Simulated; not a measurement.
# I, PBE: a self-consistent calculation at fixed positions

Program: an electronic-structure code (development build), plane waves with its own PAW datasets. The system is an isolated atom, molecule or cluster in a periodic box.

## Input

Lengths are in Å, energies in eV and positions fractional. Keys for the starting density, mixing and convergence are left out.

```yaml
crystal:
  lattice:
    - [7.78741, 0.0, 0.0]
    - [0.0, 8.521193, 0.0]
    - [0.0, 0.0, 9.478767]
  atoms:
    - { symbol: I, position: [0.829791, 0.182893, 0.405442] }
kpoints:
  mp_grid: { grid: [1, 1, 1], shift: [0.0, 0.0, 0.0] }
magnetization:
  spin_polarized: false
scf:
  occupations: { method: fermi_dirac }
  lower_state_search: "off"
hamiltonian:
  pseudopotentials: { kind: paw }
  xc: pbe
basis:
  ecutwfc: 420
```

## Result

- Free energy: -7511.6627 eV per cell, -7511.6627 eV per atom (its zero depends on the PAW datasets)
- Energy extrapolated to zero smearing: -7511.5275 eV per cell
- Valence electrons: 17
- k-points at the start of the run: 1
- Spin: not polarised

Electrons near each atom are the smooth valence density's integral over a sphere (radii in Å: I 1.40). The spheres may overlap, only waves up to 11 Å⁻¹ are summed, and the values aren't ionic charges.

| Atom | Electrons |
|---|---|
| I 1 | 14.88 |

Long-wave Fourier components of the smooth valence density, as its integral over the cell times exp(-iG·r), in electrons:

| h k l | d, Å | Re | Im |
|---|---|---|---|
| 0 0 1 | 9.479 | -13.2 | -8.93 |
| 0 1 0 | 8.521 | 6.43 | -14.3 |
| 1 0 0 | 7.787 | 7.44 | 13.6 |
| 0 1 1 | 6.337 | -12.6 | 7.80 |
| 0 1 -1 | 6.337 | 2.54 | 14.6 |
| 1 0 1 | 6.017 | 1.35 | -14.5 |
| 1 0 -1 | 6.017 | -13.0 | -6.68 |
| 1 1 0 | 5.748 | 14.4 | -1.15 |
| 1 -1 0 | 5.748 | -8.69 | 11.5 |
| 1 1 1 | 4.915 | -11.9 | -6.70 |
| 1 1 -1 | 4.915 | -10.6 | 8.50 |
| 1 -1 1 | 4.915 | 12.9 | -4.40 |
| 1 -1 -1 | 4.915 | 0.73 | -13.6 |
| 0 0 2 | 4.739 | 5.00 | 12.4 |

This state isn't known to be the ground state.
